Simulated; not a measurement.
# S4Nb2Sn2, r2SCAN: a self-consistent calculation at fixed positions

Program: an electronic-structure code (development build), plane waves with its own PAW datasets. The cell is strained, with displaced atoms. It was generated, and needn't be a real material.

## Input

Lengths are in Å, energies in eV and positions fractional. Keys for the starting density, mixing and convergence are left out.

```yaml
crystal:
  lattice:
    - [3.325662, -0.008248, -0.054258]
    - [-1.669974, 2.886231, 0.057671]
    - [-0.283535, 0.184287, 17.37657]
  atoms:
    - { symbol: S, position: [0.033008, 0.034632, 0.154348] }
    - { symbol: S, position: [0.964508, 0.975762, 0.662052] }
    - { symbol: S, position: [0.989299, 0.009858, 0.33428] }
    - { symbol: S, position: [0.982024, 0.022948, 0.8341] }
    - { symbol: Nb, position: [0.337238, 0.659303, 0.242339] }
    - { symbol: Nb, position: [0.626108, 0.315662, 0.751279] }
    - { symbol: Sn, position: [0.022109, 0.039254, 0.999585] }
    - { symbol: Sn, position: [0.968805, 0.96875, 0.497759] }
kpoints:
  mp_grid: { grid: [6, 6, 1], shift: [0.5, 0.5, 0.0] }
magnetization:
  spin_polarized: false
scf:
  occupations: { method: methfessel_paxton, width: 0.0392 }
  lower_state_search: "off"
hamiltonian:
  pseudopotentials: { kind: paw }
  xc: r2scan
basis:
  ecutwfc: 500
```

## Result

- Free energy: -24835.1872 eV per cell, -3104.3984 eV per atom (its zero depends on the PAW datasets)
- Energy extrapolated to zero smearing: -24835.1873 eV per cell
- Valence electrons: 78
- k-points at the start of the run: 18
- Spin: not polarised

Electrons near each atom are the smooth valence density's integral over a sphere (radii in Å: S 1.32, Nb 1.40, Sn 1.40). The spheres may overlap, only waves up to 11 Å⁻¹ are summed, and the values aren't ionic charges.

| Atom | Electrons |
|---|---|
| S 1 | 5.58 |
| S 2 | 5.53 |
| S 3 | 5.50 |
| S 4 | 5.65 |
| Nb 5 | 11.51 |
| Nb 6 | 11.65 |
| Sn 7 | 12.09 |
| Sn 8 | 12.05 |

Long-wave Fourier components of the smooth valence density, as the integral over the cell of the density times exp(-iG·r), in electrons:

| h k l | d, Å | Re | Im |
|---|---|---|---|
| 0 0 1 | 17.367 | 0.95 | 0.02 |
| 0 0 2 | 8.683 | -7.66 | -0.97 |
| 0 0 3 | 5.789 | -1.63 | -1.21 |
| 0 0 4 | 4.342 | 29.5 | 1.22 |
| 0 0 5 | 3.473 | 1.46 | -0.07 |
| 0 0 6 | 2.894 | 12.9 | 0.67 |
| 1 -1 0 | 2.885 | 20.1 | 1.78 |
| 0 1 0 | 2.882 | 18.8 | -1.56 |
| 1 0 0 | 2.874 | 17.0 | 0.01 |
| 1 -1 -1 | 2.864 | -11.4 | 0.79 |
| 0 1 1 | 2.853 | 10.5 | -2.89 |
| 1 0 -1 | 2.844 | 10.8 | -2.10 |
| 0 1 -1 | 2.833 | -10.8 | -4.59 |
| 1 -1 1 | 2.829 | 11.0 | 1.48 |

This state isn't known to be the ground state.
